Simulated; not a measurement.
# Te2Cu3O6Br2, PBE: a self-consistent calculation at fixed positions

Program: an electronic-structure code (development build), plane waves with its own PAW datasets. The cell is strained, with displaced atoms. It was generated, and needn't be a real material.

## Input

Lengths are in Å, energies in eV and positions fractional. Keys for the starting density, mixing and convergence are left out.

```yaml
crystal:
  lattice:
    - [-8.681977, -0.109815, -0.040934]
    - [-1.494251, -3.229237, 4.613397]
    - [-1.410173, 3.0825, 4.536135]
  atoms:
    - { symbol: Te, position: [0.758548, 0.679354, 0.664425] }
    - { symbol: Te, position: [0.236552, 0.341108, 0.332491] }
    - { symbol: Cu, position: [0.634706, 0.068082, 0.082111] }
    - { symbol: Cu, position: [0.363031, 0.905567, 0.91928] }
    - { symbol: O, position: [0.653774, 0.406955, 0.745611] }
    - { symbol: O, position: [0.350331, 0.2306, 0.620737] }
    - { symbol: O, position: [0.358482, 0.619616, 0.229658] }
    - { symbol: O, position: [0.629282, 0.785633, 0.38321] }
    - { symbol: Cu, position: [0.494679, 0.500174, 0.493809] }
    - { symbol: O, position: [0.361939, 0.14447, 0.133395] }
    - { symbol: O, position: [0.632471, 0.854554, 0.841159] }
    - { symbol: Br, position: [0.86713, 0.205117, 0.219448] }
    - { symbol: Br, position: [0.129608, 0.796391, 0.803691] }
kpoints:
  mp_grid: { grid: [2, 4, 4], shift: [0.0, 0.0, 0.0] }
magnetization:
  spin_polarized: false
scf:
  occupations: { method: fermi_dirac }
  lower_state_search: "off"
hamiltonian:
  pseudopotentials: { kind: paw }
  xc: pbe
basis:
  ecutwfc: 420
```

## Result

- Free energy: -42799.3233 eV per cell, -3292.2556 eV per atom (its zero depends on the PAW datasets)
- Energy extrapolated to zero smearing: -42799.2375 eV per cell
- Valence electrons: 139
- k-points at the start of the run: 20
- Spin: not polarised

Electrons near each atom are the smooth valence density's integral over a sphere (radii in Å: Te 1.40, Cu 1.40, O 0.95, Br 1.40). The spheres may overlap, only waves up to 11 Å⁻¹ are summed, and the values aren't ionic charges.

| Atom | Electrons |
|---|---|
| Te 1 | 15.01 |
| Te 2 | 14.49 |
| Cu 3 | 18.50 |
| Cu 4 | 18.63 |
| O 5 | 5.70 |
| O 6 | 5.70 |
| O 7 | 5.70 |
| O 8 | 5.69 |
| Cu 9 | 18.57 |
| O 10 | 5.65 |
| O 11 | 5.83 |
| Br 12 | 5.99 |
| Br 13 | 6.01 |

Long-wave Fourier components of the smooth valence density, as its integral over the cell times exp(-iG·r), in electrons:

| h k l | d, Å | Re | Im |
|---|---|---|---|
| 1 0 0 | 8.287 | -53.5 | -0.99 |
| 0 1 0 | 5.256 | 3.30 | 3.88 |
| 0 0 1 | 5.138 | 1.81 | -0.44 |
| 1 1 0 | 4.865 | -13.2 | -0.58 |
| 1 0 1 | 4.700 | -12.2 | -0.79 |
| 1 1 1 | 4.635 | 11.9 | -1.71 |
| 0 1 1 | 4.580 | 22.6 | 2.58 |
| 2 0 0 | 4.143 | -17.8 | 0.24 |
| 1 -1 0 | 4.107 | 8.67 | 5.08 |
| 1 0 -1 | 4.096 | 9.29 | -1.83 |
| 2 1 1 | 3.663 | -3.74 | -0.26 |
| 2 1 0 | 3.594 | -6.92 | -1.39 |
| 1 -1 -1 | 3.583 | -82.2 | -1.18 |
| 2 0 1 | 3.497 | -8.30 | -1.72 |

This state isn't known to be the ground state.
